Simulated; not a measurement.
# Ag2Tb2, PBE: a self-consistent calculation at fixed positions

Program: an electronic-structure code (development build), plane waves with its own PAW datasets. The cell is strained, with displaced atoms. It was generated, and needn't be a real material.

## Input

Lengths are in Å, energies in eV and positions fractional. Keys for the starting density, mixing and convergence are left out.

```yaml
crystal:
  lattice:
    - [7.3745, -0.156976, -0.093136]
    - [-0.078488, 3.642999, 0.124671]
    - [-0.046568, 0.124671, 3.652897]
  atoms:
    - { symbol: Ag, position: [0.015347, 0.98979, 0.950466] }
    - { symbol: Ag, position: [0.502454, 0.971007, 0.96566] }
    - { symbol: Tb, position: [0.272499, 0.554354, 0.472623] }
    - { symbol: Tb, position: [0.75302, 0.478658, 0.483018] }
kpoints:
  mp_grid: { grid: [3, 5, 5], shift: [0.5, 0.0, 0.5] }
magnetization:
  spin_polarized: false
scf:
  occupations: { method: fermi_dirac }
  lower_state_search: "off"
hamiltonian:
  pseudopotentials: { kind: paw }
  xc: pbe
basis:
  ecutwfc: 420
```

## Result

- Free energy: -35059.7216 eV per cell, -8764.9304 eV per atom (its zero depends on the PAW datasets)
- Energy extrapolated to zero smearing: -35058.8778 eV per cell
- Valence electrons: 76
- k-points at the start of the run: 38
- Spin: not polarised

Electrons near each atom are the smooth valence density's integral over a sphere (radii in Å: Ag 1.40, Tb 1.40). The spheres may overlap, only waves up to 11 Å⁻¹ are summed, and the values aren't ionic charges.

| Atom | Electrons |
|---|---|
| Ag 1 | 18.08 |
| Ag 2 | 18.16 |
| Tb 3 | 16.89 |
| Tb 4 | 16.84 |

Long-wave Fourier components of the smooth valence density, as the integral over the cell of the density times exp(-iG·r), in electrons:

| h k l | d, Å | Re | Im |
|---|---|---|---|
| 1 0 0 | 7.368 | -2.18 | -1.27 |
| 2 0 0 | 3.684 | 2.33 | 1.04 |
| 0 0 1 | 3.646 | 1.33 | 3.77 |
| 0 1 0 | 3.634 | 2.68 | 6.19 |
| 1 -1 0 | 3.314 | -4.27 | 0.40 |
| 1 0 -1 | 3.298 | 1.54 | -2.77 |
| 1 0 1 | 3.238 | 0.68 | 0.24 |
| 1 1 0 | 3.207 | 7.26 | -3.95 |
| 0 1 1 | 2.665 | 41.9 | 9.38 |
| 2 -1 0 | 2.643 | 42.9 | -6.47 |
| 2 0 -1 | 2.622 | 40.5 | -14.3 |
| 2 0 1 | 2.562 | 42.2 | 2.91 |
| 1 -1 -1 | 2.545 | 2.66 | -0.92 |
| 2 1 0 | 2.535 | 39.9 | -4.69 |

This state isn't known to be the ground state. Spin polarisation was switched off, and a magnetic state may lie much lower.
